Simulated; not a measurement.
# B4La2Ni5, RPBE: a self-consistent calculation at fixed positions

Program: an electronic-structure code (development build), plane waves with its own PAW datasets. The cell matches entry 1511757 of the Crystallography Open Database, at 0.973 times its volume per atom.

## Input

Lengths are in Å, energies in eV and positions fractional. Keys for the starting density, mixing and convergence are left out.

```yaml
crystal:
  lattice:
    - [0.0, 5.110604, 0.0]
    - [4.848039, -2.555302, 0.0]
    - [0.970183, 2.555302, -5.496248]
  atoms:
    - { symbol: B, position: [0.381, 0.603, 0.841] }
    - { symbol: B, position: [0.619, 0.397, 0.159] }
    - { symbol: La, position: [0.0772, 0.8031, 0.6487] }
    - { symbol: La, position: [0.9228, 0.1969, 0.3513] }
    - { symbol: Ni, position: [0.4546, 0.2779, 0.8707] }
    - { symbol: Ni, position: [0.0474, 0.7221, 0.1293] }
    - { symbol: Ni, position: [0.5454, 0.7221, 0.1293] }
    - { symbol: Ni, position: [0.9526, 0.2779, 0.8707] }
    - { symbol: Ni, position: [0.5, 0.5, 0.5] }
    - { symbol: B, position: [0.459, 0.057, 0.139] }
    - { symbol: B, position: [0.541, 0.943, 0.861] }
kpoints:
  mp_grid: { grid: [5, 4, 4], shift: [0.0, 0.0, 0.5] }
magnetization:
  spin_polarized: false
scf:
  occupations: { method: fermi_dirac, width: 0.0122 }
  lower_state_search: "off"
hamiltonian:
  pseudopotentials: { kind: paw }
  xc: rpbe
basis:
  ecutwfc: 420
```

## Result

- Free energy: -42376.0917 eV per cell, -3852.3720 eV per atom (its zero depends on the PAW datasets)
- Energy extrapolated to zero smearing: -42376.0910 eV per cell
- Valence electrons: 124
- k-points at the start of the run: 40
- Spin: not polarised

Electrons near each atom are the smooth valence density's integral over a sphere (radii in Å: B 1.15, La 1.40, Ni 1.38). The spheres may overlap, only waves up to 11 Å⁻¹ are summed, and the values aren't ionic charges.

| Atom | Electrons |
|---|---|
| B 1 | 3.25 |
| B 2 | 3.25 |
| La 3 | 8.35 |
| La 4 | 8.35 |
| Ni 5 | 18.23 |
| Ni 6 | 18.24 |
| Ni 7 | 18.23 |
| Ni 8 | 18.24 |
| Ni 9 | 18.00 |
| B 10 | 3.37 |
| B 11 | 3.37 |

Long-wave Fourier components of the smooth valence density, as its integral over the cell times exp(-iG·r), in electrons:

| h k l | d, Å | Re | Im |
|---|---|---|---|
| 0 0 1 | 5.496 | 25.1 | 0.00 |
| 0 1 0 | 4.774 | -21.9 | 0.00 |
| 1 0 1 | 4.295 | 10.6 | 0.00 |
| 1 -1 0 | 4.295 | 10.6 | 0.00 |
| 1 0 0 | 4.054 | -11.4 | 0.00 |
| 1 -1 1 | 4.054 | -11.4 | 0.00 |
| 0 1 1 | 3.961 | 37.7 | 0.00 |
| 0 1 -1 | 3.329 | -24.9 | 0.00 |
| 1 0 2 | 2.964 | -17.0 | 0.00 |
| 1 -1 -1 | 2.964 | -17.0 | 0.00 |
| 0 0 2 | 2.748 | 6.47 | 0.00 |
| 1 0 -1 | 2.735 | 3.86 | 0.00 |
| 1 -1 2 | 2.735 | 3.85 | 0.00 |
| 1 1 1 | 2.718 | -19.6 | 0.00 |

This state isn't known to be the ground state.
